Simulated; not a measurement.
# O4Ge2Fe2Cl2, r2SCAN: a self-consistent calculation at fixed positions

Program: an electronic-structure code (development build), plane waves with its own PAW datasets. The cell is a known structure type with other elements put in, at an estimated volume. It was generated, and needn't be a real material.

## Input

Lengths are in Å, energies in eV and positions fractional. Keys for the starting density, mixing and convergence are left out.

```yaml
crystal:
  lattice:
    - [0.0, 3.65140768, 0.0]
    - [4.76886433, -1.82570384, 0.0]
    - [1.9441836, 0.0, -8.0794731]
  atoms:
    - { symbol: O, position: [0.6815, 0.363, 0.9461] }
    - { symbol: O, position: [0.3185, 0.637, 0.0539] }
    - { symbol: Ge, position: [0.6079, 0.2158, 0.7065] }
    - { symbol: Ge, position: [0.3921, 0.7842, 0.2935] }
    - { symbol: Fe, position: [0.1372, 0.2744, 0.9999] }
    - { symbol: Fe, position: [0.8628, 0.7256, 0.0001] }
    - { symbol: Cl, position: [0.3354, 0.6708, 0.6245] }
    - { symbol: Cl, position: [0.6646, 0.3292, 0.3755] }
    - { symbol: O, position: [0.0253, 0.0506, 0.8367] }
    - { symbol: O, position: [0.9747, 0.9494, 0.1633] }
kpoints:
  mp_grid: { grid: [5, 4, 3], shift: [0.0, 0.5, 0.0] }
magnetization:
  spin_polarized: false
scf:
  occupations: { method: fermi_dirac }
  lower_state_search: "off"
hamiltonian:
  pseudopotentials: { kind: paw }
  xc: r2scan
basis:
  ecutwfc: 500
```

## Result

- Free energy: -22016.8103 eV per cell, -2201.6810 eV per atom (its zero depends on the PAW datasets)
- Energy extrapolated to zero smearing: -22016.6853 eV per cell
- Valence electrons: 98
- k-points at the start of the run: 30
- Spin: not polarised

Electrons near each atom are the smooth valence density's integral over a sphere (radii in Å: O 0.95, Ge 1.40, Fe 1.40, Cl 1.28). The spheres may overlap, only waves up to 11 Å⁻¹ are summed, and the values aren't ionic charges.

| Atom | Electrons |
|---|---|
| O 1 | 5.77 |
| O 2 | 5.77 |
| Ge 3 | 12.57 |
| Ge 4 | 12.57 |
| Fe 5 | 16.95 |
| Fe 6 | 16.95 |
| Cl 7 | 6.22 |
| Cl 8 | 6.22 |
| O 9 | 5.75 |
| O 10 | 5.75 |

Long-wave Fourier components of the smooth valence density, as its integral over the cell times exp(-iG·r), in electrons:

| h k l | d, Å | Re | Im |
|---|---|---|---|
| 0 0 1 | 8.079 | 30.9 | 0.00 |
| 0 1 0 | 4.636 | -1.09 | 0.00 |
| 0 1 1 | 4.502 | 17.3 | 0.00 |
| 0 0 2 | 4.040 | 10.5 | 0.00 |
| 0 1 -1 | 3.668 | -22.5 | 0.00 |
| 0 1 2 | 3.475 | -12.4 | 0.00 |
| 1 0 0 | 3.397 | 1.12 | 0.00 |
| 1 -1 0 | 3.397 | 1.12 | 0.00 |
| 1 0 1 | 3.232 | 14.5 | 0.00 |
| 1 -1 -1 | 3.232 | 14.5 | 0.00 |
| 1 0 -1 | 3.040 | 31.5 | 0.00 |
| 1 -1 1 | 3.040 | 31.5 | 0.00 |
| 0 1 -2 | 2.744 | -17.0 | 0.00 |
| 1 0 2 | 2.717 | 16.5 | 0.00 |

This state isn't known to be the ground state.
